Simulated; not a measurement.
# Ge2La2, PBE with spin-orbit coupling: a self-consistent calculation at fixed positions

Program: an electronic-structure code (development build), plane waves with its own PAW datasets. The cell is a known structure type with other elements put in, at an estimated volume, with no exact symmetry. It was generated, and needn't be a real material.

## Input

Lengths are in Å, energies in eV and positions fractional. Keys for the starting density, mixing and convergence are left out.

```yaml
crystal:
  lattice:
    - [-4.37364943, -0.09025476, 0.09429692]
    - [-0.10595181, -5.10112328, -0.01447435]
    - [-0.07719416, 2.56758295, 5.9118103]
  atoms:
    - { symbol: Ge, position: [0.753691, 0.07742, 0.132948] }
    - { symbol: Ge, position: [0.249189, 0.943656, 0.866329] }
    - { symbol: La, position: [0.746203, 0.355112, 0.719602] }
    - { symbol: La, position: [0.236306, 0.656984, 0.269908] }
kpoints:
  mp_grid: { grid: [4, 4, 3], shift: [0.0, 0.5, 0.0] }
magnetization:
  noncollinear: true
  spin_orbit: true
scf:
  occupations: { method: fermi_dirac, width: 0.1383 }
hamiltonian:
  pseudopotentials: { kind: paw_fr }
  xc: pbe
basis:
  ecutwfc: 420
```

## Result

- Free energy: -21103.5878 eV per cell, -5275.8970 eV per atom (its zero depends on the PAW datasets)
- Energy extrapolated to zero smearing: -21103.4569 eV per cell
- Valence electrons: 50
- k-points at the start of the run: 24
- Spin: spinor wavefunctions, with every site's spin moment under 0.01 μB

Electrons near each atom are the smooth valence density's integral over a sphere (radii in Å: Ge 1.40, La 1.40). The spheres may overlap, only waves up to 11 Å⁻¹ are summed, and the values aren't ionic charges.

| Atom | Electrons |
|---|---|
| Ge 1 | 12.80 |
| Ge 2 | 12.80 |
| La 3 | 8.10 |
| La 4 | 8.10 |

Long-wave Fourier components of the smooth valence density, as its integral over the cell times exp(-iG·r), in electrons:

| h k l | d, Å | Re | Im |
|---|---|---|---|
| 0 0 1 | 5.900 | 14.3 | -0.05 |
| 0 1 -1 | 4.692 | 11.8 | -0.78 |
| 0 1 0 | 4.668 | 13.5 | -1.12 |
| 1 0 0 | 4.368 | 0.71 | 0.02 |
| 1 0 1 | 3.586 | 5.90 | -1.02 |
| 1 0 -1 | 3.439 | -5.82 | 0.39 |
| 1 1 0 | 3.281 | 15.8 | -0.52 |
| 1 1 -1 | 3.231 | -14.3 | 0.72 |
| 1 -1 1 | 3.164 | 14.1 | 1.23 |
| 0 1 -2 | 3.125 | 12.8 | -1.13 |
| 1 -1 0 | 3.105 | -14.6 | -1.08 |
| 0 1 1 | 3.104 | 13.4 | -0.42 |
| 0 0 2 | 2.950 | -9.40 | -0.49 |
| 1 1 1 | 2.605 | 19.7 | -1.08 |

This state isn't known to be the ground state.
